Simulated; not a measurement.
# Sr, r2SCAN: a self-consistent calculation at fixed positions

Program: an electronic-structure code (development build), plane waves with its own PAW datasets. The system is an isolated atom, molecule or cluster in a periodic box.

## Input

Lengths are in Å, energies in eV and positions fractional. Keys for the starting density, mixing and convergence are left out.

```yaml
crystal:
  lattice:
    - [11.889462, 0.0, 0.0]
    - [0.0, 11.973035, 0.0]
    - [0.0, 0.0, 11.191759]
  atoms:
    - { symbol: Sr, position: [0.131869, 0.561545, 0.940783] }
kpoints:
  mp_grid: { grid: [1, 1, 1], shift: [0.0, 0.0, 0.0] }
magnetization:
  spin_polarized: false
scf:
  occupations: { method: fermi_dirac }
  lower_state_search: "off"
hamiltonian:
  pseudopotentials: { kind: paw }
  xc: r2scan
basis:
  ecutwfc: 500
```

## Result

- Free energy: -3553.3377 eV per cell, -3553.3377 eV per atom (its zero depends on the PAW datasets)
- Energy extrapolated to zero smearing: -3553.3377 eV per cell
- Valence electrons: 10
- k-points at the start of the run: 1
- Spin: not polarised

Electrons near each atom are the smooth valence density's integral over a sphere (radii in Å: Sr 1.40). The spheres may overlap, only waves up to 11 Å⁻¹ are summed, and the values aren't ionic charges.

| Atom | Electrons |
|---|---|
| Sr 1 | 7.86 |

Long-wave Fourier components of the smooth valence density, as its integral over the cell times exp(-iG·r), in electrons:

| h k l | d, Å | Re | Im |
|---|---|---|---|
| 0 1 0 | 11.973 | -8.55 | 3.48 |
| 1 0 0 | 11.889 | 6.24 | -6.80 |
| 0 0 1 | 11.192 | 8.50 | 3.32 |
| 1 1 0 | 8.437 | -2.99 | 8.05 |
| 1 -1 0 | 8.437 | -7.76 | 3.67 |
| 0 1 1 | 8.176 | -8.51 | 0.12 |
| 0 1 -1 | 8.176 | -6.18 | 5.85 |
| 1 0 1 | 8.149 | 7.63 | -3.75 |
| 1 0 -1 | 8.149 | 3.07 | -7.93 |
| 1 1 1 | 6.737 | -5.30 | 5.95 |
| 1 1 -1 | 6.737 | 0.13 | 7.97 |
| 1 -1 1 | 6.737 | -7.95 | 0.56 |
| 1 -1 -1 | 6.737 | -5.48 | 5.80 |
| 0 2 0 | 5.987 | 5.43 | -5.31 |

This state isn't known to be the ground state.
